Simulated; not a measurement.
# Ni4Ho3Ga2, PBE: a self-consistent calculation at fixed positions

Program: an electronic-structure code (development build), plane waves with its own PAW datasets. The cell is disordered. It was generated, and needn't be a real material.

## Input

Lengths are in Å, energies in eV and positions fractional. Keys for the starting density, mixing and convergence are left out.

```yaml
crystal:
  lattice:
    - [5.425193, -1.02385, 0.299754]
    - [-1.033147, 5.549399, -0.254275]
    - [-0.304504, 1.370414, 5.948768]
  atoms:
    - { symbol: Ni, position: [0.44562, 0.99156, 0.110821] }
    - { symbol: Ni, position: [0.352474, 0.826661, 0.672109] }
    - { symbol: Ho, position: [0.55258, 0.522761, 0.982013] }
    - { symbol: Ho, position: [0.72429, 0.29605, 0.459917] }
    - { symbol: Ga, position: [0.849435, 0.217419, 0.908683] }
    - { symbol: Ga, position: [0.076949, 0.617431, 0.062305] }
    - { symbol: Ho, position: [0.997458, 0.915265, 0.357536] }
    - { symbol: Ni, position: [0.205623, 0.143711, 0.766167] }
    - { symbol: Ni, position: [0.457153, 0.637263, 0.389384] }
kpoints:
  mp_grid: { grid: [4, 4, 3], shift: [0.5, 0.5, 0.5] }
magnetization:
  spin_polarized: false
scf:
  occupations: { method: fermi_dirac }
  lower_state_search: "off"
hamiltonian:
  pseudopotentials: { kind: paw }
  xc: pbe
basis:
  ecutwfc: 420
```

## Result

- Free energy: -64876.5768 eV per cell, -7208.5085 eV per atom (its zero depends on the PAW datasets)
- Energy extrapolated to zero smearing: -64875.5124 eV per cell
- Valence electrons: 161
- k-points at the start of the run: 24
- Spin: not polarised

Electrons near each atom are the smooth valence density's integral over a sphere (radii in Å: Ni 1.38, Ho 1.40, Ga 1.40). The spheres may overlap, only waves up to 11 Å⁻¹ are summed, and the values aren't ionic charges.

| Atom | Electrons |
|---|---|
| Ni 1 | 17.68 |
| Ni 2 | 17.49 |
| Ho 3 | 19.04 |
| Ho 4 | 19.02 |
| Ga 5 | 12.18 |
| Ga 6 | 12.22 |
| Ho 7 | 18.98 |
| Ni 8 | 17.47 |
| Ni 9 | 17.51 |

Long-wave Fourier components of the smooth valence density, as its integral over the cell times exp(-iG·r), in electrons:

| h k l | d, Å | Re | Im |
|---|---|---|---|
| 0 0 1 | 6.003 | 3.43 | -5.05 |
| 0 1 0 | 5.173 | 9.89 | 5.94 |
| 1 0 0 | 5.148 | -21.6 | -11.1 |
| 1 -1 0 | 4.573 | -11.2 | -7.25 |
| 0 1 1 | 4.334 | 10.2 | -0.99 |
| 1 0 1 | 3.972 | 12.8 | -3.09 |
| 1 -1 -1 | 3.899 | 0.98 | -3.55 |
| 1 0 -1 | 3.846 | -20.1 | -5.20 |
| 0 1 -1 | 3.604 | -25.4 | -10.9 |
| 1 -1 1 | 3.423 | -5.07 | -2.49 |
| 1 1 0 | 3.125 | 39.9 | -32.8 |
| 0 0 2 | 3.001 | 16.1 | 16.1 |
| 1 1 1 | 2.934 | -1.38 | -4.71 |
| 0 1 2 | 2.833 | -19.0 | -16.8 |

This state isn't known to be the ground state.
